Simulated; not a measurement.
# S8PbMo6, PBE: a self-consistent calculation at fixed positions

Program: an electronic-structure code (development build), plane waves with its own PAW datasets. The cell is a slab in vacuum. It was generated, and needn't be a real material.

## Input

Lengths are in Å, energies in eV and positions fractional. Keys for the starting density, mixing and convergence are left out.

```yaml
crystal:
  lattice:
    - [6.490081, 0.0, 0.0]
    - [0.349736, -6.617897, 0.0]
    - [0.0, 0.0, 16.228259]
  atoms:
    - { symbol: S, position: [0.252483, 0.25225, 0.072382] }
    - { symbol: S, position: [0.766765, 0.76814, 0.278848] }
    - { symbol: S, position: [0.124518, 0.400779, 0.272542] }
    - { symbol: S, position: [0.370955, 0.745021, 0.024714] }
    - { symbol: S, position: [0.749374, 0.124876, 0.128537] }
    - { symbol: S, position: [0.873866, 0.60606, 0.073001] }
    - { symbol: S, position: [0.62879, 0.285074, 0.330734] }
    - { symbol: S, position: [0.239179, 0.899326, 0.224675] }
    - { symbol: Pb, position: [0.995545, 0.038493, 0.373588] }
    - { symbol: Mo, position: [0.396143, 0.25451, 0.195613] }
    - { symbol: Mo, position: [0.232569, 0.569157, 0.142863] }
    - { symbol: Mo, position: [0.55681, 0.408948, 0.065218] }
    - { symbol: Mo, position: [0.567147, 0.782341, 0.145642] }
    - { symbol: Mo, position: [0.75534, 0.433733, 0.204938] }
    - { symbol: Mo, position: [0.43392, 0.606851, 0.287427] }
kpoints:
  mp_grid: { grid: [3, 3, 1], shift: [0.5, 0.0, 0.0] }
magnetization:
  spin_polarized: false
scf:
  occupations: { method: fermi_dirac }
  lower_state_search: "off"
hamiltonian:
  pseudopotentials: { kind: paw }
  xc: pbe
basis:
  ecutwfc: 420
```

## Result

- Free energy: -48865.7980 eV per cell, -3257.7199 eV per atom (its zero depends on the PAW datasets)
- Energy extrapolated to zero smearing: -48865.6925 eV per cell
- Valence electrons: 146
- k-points at the start of the run: 5
- Spin: not polarised

Electrons near each atom are the smooth valence density's integral over a sphere (radii in Å: S 1.32, Pb 1.40, Mo 1.40). The spheres may overlap, only waves up to 11 Å⁻¹ are summed, and the values aren't ionic charges.

| Atom | Electrons |
|---|---|
| S 1 | 5.70 |
| S 2 | 5.41 |
| S 3 | 5.55 |
| S 4 | 5.41 |
| S 5 | 5.46 |
| S 6 | 5.40 |
| S 7 | 5.38 |
| S 8 | 5.42 |
| Pb 9 | 11.79 |
| Mo 10 | 13.20 |
| Mo 11 | 13.09 |
| Mo 12 | 13.00 |
| Mo 13 | 12.82 |
| Mo 14 | 12.94 |
| Mo 15 | 12.81 |

Long-wave Fourier components of the smooth valence density, as its integral over the cell times exp(-iG·r), in electrons:

| h k l | d, Å | Re | Im |
|---|---|---|---|
| 0 0 1 | 16.228 | 41.7 | -109 |
| 0 0 2 | 8.114 | -36.4 | -39.9 |
| 0 1 0 | 6.618 | -29.6 | -2.20 |
| 1 0 0 | 6.481 | -28.7 | -2.58 |
| 0 1 1 | 6.128 | -24.9 | 24.6 |
| 0 1 -1 | 6.128 | -20.8 | -19.6 |
| 1 0 1 | 6.019 | -25.0 | 17.4 |
| 1 0 -1 | 6.019 | -22.3 | -23.9 |
| 0 0 3 | 5.409 | -10.4 | -7.19 |
| 0 1 2 | 5.128 | 10.7 | 23.7 |
| 0 1 -2 | 5.128 | 8.16 | -23.9 |
| 1 0 2 | 5.064 | 4.95 | 25.7 |
| 1 0 -2 | 5.064 | 10.1 | -23.7 |
| 1 1 0 | 4.758 | 21.7 | -2.04 |

This state isn't known to be the ground state.
